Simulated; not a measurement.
# S4Li2Nb2, PBE: a self-consistent calculation at fixed positions

Program: an electronic-structure code (development build), plane waves with its own PAW datasets. The cell is strained, with displaced atoms. It was generated, and needn't be a real material.

## Input

Lengths are in Å, energies in eV and positions fractional. Keys for the starting density, mixing and convergence are left out.

```yaml
crystal:
  lattice:
    - [1.668449, 2.954871, -0.003276]
    - [-1.651181, 2.944901, -0.016515]
    - [0.051269, -0.04425, 13.487801]
  atoms:
    - { symbol: S, position: [0.317672, 0.328356, 0.12642] }
    - { symbol: S, position: [0.712266, 0.657643, 0.62826] }
    - { symbol: S, position: [0.347589, 0.314557, 0.37104] }
    - { symbol: S, position: [0.669895, 0.645296, 0.865109] }
    - { symbol: Li, position: [0.997854, 0.968393, 0.002459] }
    - { symbol: Li, position: [0.976072, 0.014355, 0.499245] }
    - { symbol: Nb, position: [0.0097, 0.02654, 0.251285] }
    - { symbol: Nb, position: [0.999973, 0.992736, 0.751606] }
kpoints:
  mp_grid: { grid: [6, 6, 2], shift: [0.5, 0.0, 0.5] }
magnetization:
  spin_polarized: false
scf:
  occupations: { method: fermi_dirac }
  lower_state_search: "off"
hamiltonian:
  pseudopotentials: { kind: paw }
  xc: pbe
basis:
  ecutwfc: 420
```

## Result

- Free energy: -13132.4545 eV per cell, -1641.5568 eV per atom (its zero depends on the PAW datasets)
- Energy extrapolated to zero smearing: -13132.4531 eV per cell
- Valence electrons: 56
- k-points at the start of the run: 36
- Spin: not polarised

Electrons near each atom are the smooth valence density's integral over a sphere (radii in Å: S 1.32, Li 1.40, Nb 1.40). The spheres may overlap, only waves up to 11 Å⁻¹ are summed, and the values aren't ionic charges.

| Atom | Electrons |
|---|---|
| S 1 | 5.46 |
| S 2 | 5.47 |
| S 3 | 5.50 |
| S 4 | 5.55 |
| Li 5 | 2.71 |
| Li 6 | 2.74 |
| Nb 7 | 11.35 |
| Nb 8 | 11.43 |

Long-wave Fourier components of the smooth valence density, as the integral over the cell of the density times exp(-iG·r), in electrons:

| h k l | d, Å | Re | Im |
|---|---|---|---|
| 0 0 1 | 13.487 | -0.09 | 0.14 |
| 0 0 2 | 6.744 | -18.4 | 0.30 |
| 0 0 3 | 4.496 | -0.25 | -0.61 |
| 0 0 4 | 3.372 | 6.54 | -1.39 |
| 1 1 0 | 2.950 | 11.0 | -0.70 |
| 1 0 0 | 2.900 | 12.3 | 0.22 |
| 1 1 -1 | 2.886 | -3.78 | -0.25 |
| 0 1 0 | 2.886 | 11.4 | -0.99 |
| 1 1 1 | 2.878 | 4.43 | 0.15 |
| 1 0 1 | 2.838 | -6.62 | -0.22 |
| 1 0 -1 | 2.833 | 6.43 | -1.06 |
| 0 1 -1 | 2.828 | 6.95 | 0.95 |
| 0 1 1 | 2.816 | -7.33 | -0.05 |
| 1 1 -2 | 2.709 | -8.37 | 0.76 |

This state isn't known to be the ground state.
